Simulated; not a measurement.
# Tl4Ir2, HSE06: a self-consistent calculation at fixed positions

Program: an electronic-structure code (development build), plane waves with its own PAW datasets. The cell is a known structure type with other elements put in, at an estimated volume. It was generated, and needn't be a real material.

## Input

Lengths are in Å, energies in eV and positions fractional. Keys for the starting density, mixing and convergence are left out.

```yaml
crystal:
  lattice:
    - [4.35398441, 0.0, 0.0]
    - [-2.1769927, 3.77066613, 0.0]
    - [0.0, 0.0, 10.6649188]
  atoms:
    - { symbol: Tl, position: [0.0, 0.0, 0.38] }
    - { symbol: Tl, position: [0.0, 0.0, 0.62] }
    - { symbol: Tl, position: [0.6667, 0.3333, 0.023] }
    - { symbol: Tl, position: [0.3333, 0.6667, 0.977] }
    - { symbol: Ir, position: [0.6667, 0.3333, 0.306] }
    - { symbol: Ir, position: [0.3333, 0.6667, 0.694] }
kpoints:
  mp_grid: { grid: [3, 3, 1], shift: [0, 0, 0] }
magnetization:
  spin_polarized: false
scf:
  occupations: { method: fermi_dirac }
hamiltonian:
  pseudopotentials: { kind: paw }
  xc: hse06
basis:
  ecutwfc: 420
```

## Result

The hybrid ran on the mesh above. Its free energy and density were then corrected to a 5×5×2 mesh, by adding the change that a PBE run showed between the two meshes.

- Free energy: -69655.7795 eV per cell, -11609.2966 eV per atom (its zero depends on the PAW datasets)
- Valence electrons: 86
- k-points at the start of the run: 4
- Spin: not polarised

Electrons near each atom are the smooth valence density's integral over a sphere (radii in Å: Tl 1.40, Ir 1.40). The spheres may overlap, only waves up to 11 Å⁻¹ are summed, and the values aren't ionic charges.

| Atom | Electrons |
|---|---|
| Tl 1 | 11.52 |
| Tl 2 | 11.52 |
| Tl 3 | 11.56 |
| Tl 4 | 11.56 |
| Ir 5 | 15.85 |
| Ir 6 | 15.85 |

Long-wave Fourier components of the smooth valence density, as its integral over the cell times exp(-iG·r), in electrons:

| h k l | d, Å | Re | Im |
|---|---|---|---|
| 0 0 1 | 10.665 | -4.87 | 0.00 |
| 0 0 2 | 5.332 | -0.65 | 0.00 |
| 0 1 0 | 3.771 | -3.58 | 0.00 |
| 1 0 0 | 3.771 | -3.58 | 0.00 |
| 1 -1 0 | 3.771 | -3.60 | 0.00 |
| 0 1 1 | 3.555 | -36.6 | 0.00 |
| 0 1 -1 | 3.555 | 5.03 | 0.00 |
| 1 0 1 | 3.555 | 5.03 | 0.00 |
| 1 0 -1 | 3.555 | -36.6 | 0.00 |
| 1 -1 1 | 3.555 | -36.6 | 0.00 |
| 1 -1 -1 | 3.555 | 5.02 | 0.00 |
| 0 0 3 | 3.555 | 45.1 | 0.00 |
| 0 1 2 | 3.079 | 9.90 | 0.00 |
| 0 1 -2 | 3.079 | -6.09 | 0.00 |

This state isn't known to be the ground state.
